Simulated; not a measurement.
# Ru2CaOsO6, r2SCAN: a self-consistent calculation at fixed positions

Program: an electronic-structure code (development build), plane waves with its own PAW datasets. The cell is a known structure type with other elements put in, then strained and with its atoms displaced. It was generated, and needn't be a real material.

## Input

Lengths are in Å, energies in eV and positions fractional. Keys for the starting density, mixing and convergence are left out.

```yaml
crystal:
  lattice:
    - [-0.018521, 3.88264, 3.875162]
    - [3.718115, 0.067895, 3.788746]
    - [3.769951, 3.84806, 0.016059]
  atoms:
    - { symbol: Ru, position: [0.250399, 0.243165, 0.245557] }
    - { symbol: Ru, position: [0.769666, 0.757338, 0.743875] }
    - { symbol: Ca, position: [0.495486, 0.501971, 0.518197] }
    - { symbol: Os, position: [0.014185, 0.983279, 0.992759] }
    - { symbol: O, position: [0.75448, 0.221152, 0.24001] }
    - { symbol: O, position: [0.229172, 0.772473, 0.222332] }
    - { symbol: O, position: [0.23513, 0.742343, 0.76483] }
    - { symbol: O, position: [0.782589, 0.237362, 0.743594] }
    - { symbol: O, position: [0.240581, 0.257283, 0.761058] }
    - { symbol: O, position: [0.783534, 0.769403, 0.226943] }
kpoints:
  mp_grid: { grid: [4, 4, 4], shift: [0.5, 0.0, 0.0] }
magnetization:
  spin_polarized: false
scf:
  occupations: { method: fermi_dirac }
  lower_state_search: "off"
hamiltonian:
  pseudopotentials: { kind: paw }
  xc: r2scan
basis:
  ecutwfc: 500
```

## Result

- Free energy: -28396.5074 eV per cell, -2839.6507 eV per atom (its zero depends on the PAW datasets)
- Energy extrapolated to zero smearing: -28396.2704 eV per cell
- Valence electrons: 94
- k-points at the start of the run: 32
- Spin: not polarised

Electrons near each atom are the smooth valence density's integral over a sphere (radii in Å: Ru 1.40, Ca 1.40, Os 1.40, O 0.95). The spheres may overlap, only waves up to 11 Å⁻¹ are summed, and the values aren't ionic charges.

| Atom | Electrons |
|---|---|
| Ru 1 | 14.47 |
| Ru 2 | 14.47 |
| Ca 3 | 10.08 |
| Os 4 | 17.61 |
| O 5 | 5.79 |
| O 6 | 5.89 |
| O 7 | 5.94 |
| O 8 | 5.81 |
| O 9 | 5.77 |
| O 10 | 5.91 |

Long-wave Fourier components of the smooth valence density, as its integral over the cell times exp(-iG·r), in electrons:

| h k l | d, Å | Re | Im |
|---|---|---|---|
| 1 0 0 | 4.443 | 9.53 | -1.49 |
| 1 1 1 | 4.414 | 4.65 | 1.58 |
| 0 0 1 | 4.392 | 6.77 | 1.50 |
| 0 1 0 | 4.311 | 7.43 | 1.24 |
| 1 0 1 | 3.830 | 5.11 | -1.27 |
| 1 1 0 | 3.822 | 5.09 | 4.13 |
| 0 1 1 | 3.753 | 4.66 | -0.66 |
| 2 1 1 | 2.743 | 22.9 | 0.74 |
| 1 0 -1 | 2.703 | 22.2 | -2.68 |
| 1 1 2 | 2.693 | 22.3 | -3.06 |
| 0 1 -1 | 2.670 | 22.2 | 3.57 |
| 1 -1 0 | 2.668 | 22.1 | -1.59 |
| 1 2 1 | 2.653 | 22.0 | -0.08 |
| 2 1 0 | 2.329 | -0.48 | 0.07 |

This state isn't known to be the ground state.
